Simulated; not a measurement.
# Ti2Cd2, r2SCAN: a self-consistent calculation at fixed positions

Program: an electronic-structure code (development build), plane waves with its own PAW datasets. The cell is a slab in vacuum. It was generated, and needn't be a real material.

## Input

Lengths are in Å, energies in eV and positions fractional. Keys for the starting density, mixing and convergence are left out.

```yaml
crystal:
  lattice:
    - [2.893097, 0.0, 0.0]
    - [0.082672, -8.885896, 0.0]
    - [0.0, 0.0, 9.822703]
  atoms:
    - { symbol: Ti, position: [0.006203, 0.603959, 0.214845] }
    - { symbol: Ti, position: [0.504886, 0.396011, 0.070123] }
    - { symbol: Cd, position: [0.008701, 0.134881, 0.21156] }
    - { symbol: Cd, position: [0.512675, 0.868777, 0.068768] }
kpoints:
  mp_grid: { grid: [6, 2, 1], shift: [0.0, 0.5, 0.0] }
magnetization:
  spin_polarized: false
scf:
  occupations: { method: fermi_dirac, width: 0.0355 }
  lower_state_search: "off"
hamiltonian:
  pseudopotentials: { kind: paw }
  xc: r2scan
basis:
  ecutwfc: 500
```

## Result

- Free energy: -21540.3264 eV per cell, -5385.0816 eV per atom (its zero depends on the PAW datasets)
- Energy extrapolated to zero smearing: -21540.3154 eV per cell
- Valence electrons: 64
- k-points at the start of the run: 6
- Spin: not polarised

Electrons near each atom are the smooth valence density's integral over a sphere (radii in Å: Ti 1.40, Cd 1.40). The spheres may overlap, only waves up to 11 Å⁻¹ are summed, and the values aren't ionic charges.

| Atom | Electrons |
|---|---|
| Ti 1 | 10.64 |
| Ti 2 | 10.65 |
| Cd 3 | 18.70 |
| Cd 4 | 18.69 |

Long-wave Fourier components of the smooth valence density, as its integral over the cell times exp(-iG·r), in electrons:

| h k l | d, Å | Re | Im |
|---|---|---|---|
| 0 0 1 | 9.823 | 34.7 | -42.5 |
| 0 1 0 | 8.886 | 7.71 | -0.30 |
| 0 1 1 | 6.590 | 0.39 | -0.44 |
| 0 1 -1 | 6.590 | 8.82 | 9.60 |
| 0 0 2 | 4.911 | -6.67 | -32.7 |
| 0 2 0 | 4.443 | 1.59 | 0.08 |
| 0 1 2 | 4.298 | 1.17 | 5.66 |
| 0 1 -2 | 4.298 | -1.89 | 14.5 |
| 0 2 1 | 4.048 | -12.0 | 15.2 |
| 0 2 -1 | 4.048 | 14.1 | 17.0 |
| 0 2 2 | 3.295 | 7.02 | 32.1 |
| 0 2 -2 | 3.295 | -6.54 | 34.1 |
| 0 0 3 | 3.274 | -8.76 | -4.61 |
| 0 1 3 | 3.072 | 8.29 | 4.63 |

This state isn't known to be the ground state.
